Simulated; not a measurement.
# La3Br3Ga, PBE: a self-consistent calculation at fixed positions

Program: an electronic-structure code (development build), plane waves with its own PAW datasets. The cell matches entry 1532436 of the Crystallography Open Database, at 0.988 times its volume per atom.

## Input

Lengths are in Å, energies in eV and positions fractional. Keys for the starting density, mixing and convergence are left out.

```yaml
crystal:
  lattice:
    - [6.049906, 0.0, 0.0]
    - [0.0, 6.049906, 0.0]
    - [0.0, 0.0, 6.049906]
  atoms:
    - { symbol: La, position: [0.5, 0.5, 0.0] }
    - { symbol: La, position: [0.0, 0.5, 0.5] }
    - { symbol: La, position: [0.5, 0.0, 0.5] }
    - { symbol: Br, position: [0.5, 0.0, 0.0] }
    - { symbol: Br, position: [0.0, 0.5, 0.0] }
    - { symbol: Br, position: [0.0, 0.0, 0.5] }
    - { symbol: Ga, position: [0.5, 0.5, 0.5] }
kpoints:
  mp_grid: { grid: [3, 3, 3], shift: [0.5, 0.5, 0.5] }
magnetization:
  spin_polarized: false
scf:
  occupations: { method: fermi_dirac }
  lower_state_search: "off"
hamiltonian:
  pseudopotentials: { kind: paw }
  xc: pbe
basis:
  ecutwfc: 420
```

## Result

- Free energy: -30892.5794 eV per cell, -4413.2256 eV per atom (its zero depends on the PAW datasets)
- Energy extrapolated to zero smearing: -30892.5046 eV per cell
- Valence electrons: 67
- k-points at the start of the run: 4
- Spin: not polarised

Electrons near each atom are the smooth valence density's integral over a sphere (radii in Å: La 1.40, Br 1.40, Ga 1.40). The spheres may overlap, only waves up to 11 Å⁻¹ are summed, and the values aren't ionic charges.

| Atom | Electrons |
|---|---|
| La 1 | 8.23 |
| La 2 | 8.23 |
| La 3 | 8.23 |
| Br 4 | 6.17 |
| Br 5 | 6.17 |
| Br 6 | 6.17 |
| Ga 7 | 12.15 |

Long-wave Fourier components of the smooth valence density, as its integral over the cell times exp(-iG·r), in electrons:

| h k l | d, Å | Re | Im |
|---|---|---|---|
| 0 0 1 | 6.050 | -14.6 | 0.00 |
| 0 1 0 | 6.050 | -14.6 | 0.00 |
| 1 0 0 | 6.050 | -14.6 | 0.00 |
| 0 1 1 | 4.278 | 0.05 | 0.00 |
| 0 1 -1 | 4.278 | 0.05 | 0.00 |
| 1 0 1 | 4.278 | 0.05 | 0.00 |
| 1 0 -1 | 4.278 | 0.05 | 0.00 |
| 1 1 0 | 4.278 | 0.05 | 0.00 |
| 1 -1 0 | 4.278 | 0.05 | 0.00 |
| 1 1 1 | 3.493 | -5.68 | 0.00 |
| 1 1 -1 | 3.493 | -5.68 | 0.00 |
| 1 -1 1 | 3.493 | -5.68 | 0.00 |
| 1 -1 -1 | 3.493 | -5.68 | 0.00 |
| 0 0 2 | 3.025 | 29.9 | 0.00 |

This state isn't known to be the ground state.
